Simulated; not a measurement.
# F2Sr2La2Fe2, LDA: a self-consistent calculation at fixed positions

Program: an electronic-structure code (development build), plane waves with its own PAW datasets. The cell is a known structure type with other elements put in, at an estimated volume. It was generated, and needn't be a real material.

## Input

Lengths are in Å, energies in eV and positions fractional. Keys for the starting density, mixing and convergence are left out.

```yaml
crystal:
  lattice:
    - [4.14652545, 0.0, 0.0]
    - [0.0, 4.14652545, 0.0]
    - [0.0, 0.0, 9.02377068]
  atoms:
    - { symbol: F, position: [0.25, 0.75, 0.5] }
    - { symbol: F, position: [0.75, 0.25, 0.5] }
    - { symbol: Sr, position: [0.25, 0.25, 0.1601] }
    - { symbol: Sr, position: [0.75, 0.75, 0.8399] }
    - { symbol: La, position: [0.25, 0.25, 0.6708] }
    - { symbol: La, position: [0.75, 0.75, 0.3292] }
    - { symbol: Fe, position: [0.25, 0.75, 0.0], spin: 4, spin_axis: [1.0, 0.0, 0.0] }
    - { symbol: Fe, position: [0.75, 0.25, 0.0], spin: 4, spin_axis: [-0.5, 0.86602, 0.0] }
kpoints:
  mp_grid: { grid: [4, 4, 2], shift: [0.5, 0.5, 0.0] }
magnetization:
  noncollinear: true
  spin_orbit: false
scf:
  occupations: { method: methfessel_paxton, width: 0.0561 }
hamiltonian:
  pseudopotentials: { kind: paw }
  xc: lda
basis:
  ecutwfc: 420
```

## Result

- Free energy: -29466.9607 eV per cell, -3683.3701 eV per atom (its zero depends on the PAW datasets)
- Energy extrapolated to zero smearing: -29466.9599 eV per cell
- Valence electrons: 88
- k-points at the start of the run: 6
- Spin: spinor wavefunctions
- Total spin moment of the cell: about (0.4, 0.7, 0.0) μB

Electrons near each atom are the smooth valence density's integral over a sphere (radii in Å: F 0.96, Sr 1.40, La 1.40, Fe 1.40). The spheres may overlap, only waves up to 11 Å⁻¹ are summed, and the values aren't ionic charges. The spin moments are the program's own, under a smooth weight round each atom that overlaps its neighbours', so an atom can show some of a neighbour's spin and they needn't add up to the total.

| Atom | Electrons | Spin moment (x, y, z), μB |
|---|---|---|
| F 1 | 6.68 | -0.02, -0.04, 0.00 |
| F 2 | 6.68 | -0.02, -0.04, 0.00 |
| Sr 3 | 8.65 | -0.03, -0.04, 0.00 |
| Sr 4 | 8.65 | -0.03, -0.04, 0.00 |
| La 5 | 8.25 | -0.07, -0.13, 0.00 |
| La 6 | 8.25 | -0.07, -0.13, 0.00 |
| Fe 7 | 15.76 | 0.49, 0.85, 0.00 |
| Fe 8 | 15.76 | 0.49, 0.85, 0.00 |

Long-wave Fourier components of the smooth valence density, as its integral over the cell times exp(-iG·r), in electrons:

| h k l | d, Å | Re | Im |
|---|---|---|---|
| 0 0 1 | 9.024 | 17.8 | 0.00 |
| 0 0 2 | 4.512 | 26.7 | 0.00 |
| 0 1 1 | 3.768 | -0.19 | 0.00 |
| 0 1 -1 | 3.768 | 0.19 | 0.00 |
| 1 0 1 | 3.768 | -0.19 | 0.00 |
| 1 0 -1 | 3.768 | 0.19 | 0.00 |
| 0 1 2 | 3.053 | -15.4 | 0.00 |
| 0 1 -2 | 3.053 | 15.4 | 0.00 |
| 1 0 2 | 3.053 | -15.4 | 0.00 |
| 1 0 -2 | 3.053 | 15.4 | 0.00 |
| 0 0 3 | 3.008 | 10.7 | 0.00 |
| 1 1 0 | 2.932 | 16.8 | 0.00 |
| 1 -1 0 | 2.932 | -16.8 | 0.00 |
| 1 1 1 | 2.788 | 10.3 | 0.00 |

This state isn't known to be the ground state.
